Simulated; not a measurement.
# Cu2F4Ga2, PBE: a self-consistent calculation at fixed positions

Program: an electronic-structure code (development build), plane waves with its own PAW datasets. The cell is a known structure type with other elements put in, at an estimated volume. It was generated, and needn't be a real material.

## Input

Lengths are in Å, energies in eV and positions fractional. Keys for the starting density, mixing and convergence are left out.

```yaml
crystal:
  lattice:
    - [1.561236, 2.704138, 0.0]
    - [-1.561236, 2.704138, 0.0]
    - [0.0, 0.0, 11.864462]
  atoms:
    - { symbol: Cu, position: [0.3333, 0.3334, 0.25] }
    - { symbol: Cu, position: [0.6666, 0.6667, 0.75] }
    - { symbol: F, position: [0.3333, 0.3334, 0.0882] }
    - { symbol: F, position: [0.6666, 0.6667, 0.5882] }
    - { symbol: F, position: [0.3333, 0.3334, 0.4118] }
    - { symbol: F, position: [0.6667, 0.6667, 0.9118] }
    - { symbol: Ga, position: [0.0, 0.0, 0.0] }
    - { symbol: Ga, position: [0.0, 0.0, 0.5] }
kpoints:
  mp_grid: { grid: [7, 7, 2], shift: [0.0, 0.0, 0.5] }
magnetization:
  spin_polarized: false
scf:
  occupations: { method: fermi_dirac }
  lower_state_search: "off"
hamiltonian:
  pseudopotentials: { kind: paw }
  xc: pbe
basis:
  ecutwfc: 420
```

## Result

- Free energy: -24043.7737 eV per cell, -3005.4717 eV per atom (its zero depends on the PAW datasets)
- Energy extrapolated to zero smearing: -24043.7156 eV per cell
- Valence electrons: 92
- k-points at the start of the run: 49
- Spin: not polarised

Electrons near each atom are the smooth valence density's integral over a sphere (radii in Å: Cu 1.40, F 0.96, Ga 1.40). The spheres may overlap, only waves up to 11 Å⁻¹ are summed, and the values aren't ionic charges.

| Atom | Electrons |
|---|---|
| Cu 1 | 18.62 |
| Cu 2 | 18.62 |
| F 3 | 6.78 |
| F 4 | 6.79 |
| F 5 | 6.79 |
| F 6 | 6.78 |
| Ga 7 | 12.34 |
| Ga 8 | 12.33 |

Long-wave Fourier components of the smooth valence density, as its integral over the cell times exp(-iG·r), in electrons:

| h k l | d, Å | Re | Im |
|---|---|---|---|
| 0 0 2 | 5.932 | -0.52 | 0.00 |
| 0 0 4 | 2.966 | 34.2 | 0.00 |
| 0 1 0 | 2.704 | -6.91 | 0.01 |
| 1 0 0 | 2.704 | -6.90 | -0.01 |
| 1 1 0 | 2.704 | -6.90 | 0.00 |
| 0 1 1 | 2.636 | -32.8 | 0.01 |
| 0 1 -1 | 2.636 | 32.8 | -0.01 |
| 1 0 1 | 2.636 | -32.7 | -0.01 |
| 1 0 -1 | 2.636 | 32.8 | 0.01 |
| 1 1 1 | 2.636 | 32.8 | 0.00 |
| 1 1 -1 | 2.636 | -32.8 | 0.00 |
| 0 1 2 | 2.461 | 25.0 | 0.00 |
| 0 1 -2 | 2.461 | 25.0 | 0.00 |
| 1 0 2 | 2.461 | 25.0 | 0.01 |

This state isn't known to be the ground state.
